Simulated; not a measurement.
# Rh4Si4Ti4, a composed functional: a self-consistent calculation at fixed positions

Program: an electronic-structure code (development build), plane waves with its own PAW datasets. The cell is a known structure type with other elements put in, then strained and with its atoms displaced. It was generated, and needn't be a real material.

## Input

Lengths are in Å, energies in eV and positions fractional. Keys for the starting density, mixing and convergence are left out.

```yaml
crystal:
  lattice:
    - [6.564343, 0.061958, -0.120931]
    - [0.070714, 7.344418, 0.018544]
    - [-0.07218, 0.009698, 3.613999]
  atoms:
    - { symbol: Rh, position: [0.159657, 0.559006, 0.251331] }
    - { symbol: Rh, position: [0.861916, 0.440424, 0.771726] }
    - { symbol: Rh, position: [0.645417, 0.943175, 0.243975] }
    - { symbol: Rh, position: [0.344292, 0.064607, 0.754724] }
    - { symbol: Si, position: [0.769927, 0.615296, 0.264149] }
    - { symbol: Si, position: [0.216994, 0.402592, 0.746345] }
    - { symbol: Si, position: [0.270865, 0.867875, 0.244976] }
    - { symbol: Si, position: [0.737362, 0.144613, 0.758601] }
    - { symbol: Ti, position: [0.037782, 0.169031, 0.261838] }
    - { symbol: Ti, position: [0.971507, 0.81739, 0.732365] }
    - { symbol: Ti, position: [0.539866, 0.295684, 0.248426] }
    - { symbol: Ti, position: [0.471033, 0.676074, 0.765829] }
kpoints:
  mp_grid: { grid: [3, 3, 5], shift: [0.5, 0.0, 0.5] }
magnetization:
  spin_polarized: false
scf:
  occupations: { method: fermi_dirac }
  lower_state_search: "off"
hamiltonian:
  pseudopotentials: { kind: paw }
  xc: { exchange: { b88: 0.47, rpw86: 0.53 }, correlation: vwn5 }
basis:
  ecutwfc: 420
```

## Result

- Free energy: -38724.8407 eV per cell, -3227.0701 eV per atom (its zero depends on the PAW datasets)
- Energy extrapolated to zero smearing: -38724.6736 eV per cell
- Valence electrons: 132
- k-points at the start of the run: 23
- Spin: not polarised

Electrons near each atom are the smooth valence density's integral over a sphere (radii in Å: Rh 1.40, Si 1.40, Ti 1.40). The spheres may overlap, only waves up to 11 Å⁻¹ are summed, and the values aren't ionic charges.

| Atom | Electrons |
|---|---|
| Rh 1 | 16.91 |
| Rh 2 | 16.84 |
| Rh 3 | 16.58 |
| Rh 4 | 16.60 |
| Si 5 | 4.03 |
| Si 6 | 4.41 |
| Si 7 | 4.04 |
| Si 8 | 4.06 |
| Ti 9 | 10.92 |
| Ti 10 | 10.90 |
| Ti 11 | 11.02 |
| Ti 12 | 10.95 |

Long-wave Fourier components of the smooth valence density, as its integral over the cell times exp(-iG·r), in electrons:

| h k l | d, Å | Re | Im |
|---|---|---|---|
| 0 1 0 | 7.343 | 0.81 | -0.93 |
| 1 0 0 | 6.560 | 0.64 | -1.64 |
| 1 1 0 | 4.939 | -15.7 | 0.78 |
| 1 -1 0 | 4.846 | -17.2 | 0.22 |
| 0 2 0 | 3.672 | 14.3 | -3.93 |
| 0 0 1 | 3.612 | 1.74 | -0.19 |
| 2 0 0 | 3.280 | 8.88 | -1.48 |
| 0 1 1 | 3.249 | -8.92 | -2.50 |
| 0 1 -1 | 3.234 | 6.03 | 1.79 |
| 1 2 0 | 3.231 | -22.3 | 0.63 |
| 1 0 -1 | 3.217 | -2.16 | -0.83 |
| 1 -2 0 | 3.178 | 26.8 | -3.98 |
| 1 0 1 | 3.114 | -1.39 | 3.01 |
| 2 1 0 | 3.016 | 4.10 | -1.81 |

This state isn't known to be the ground state.
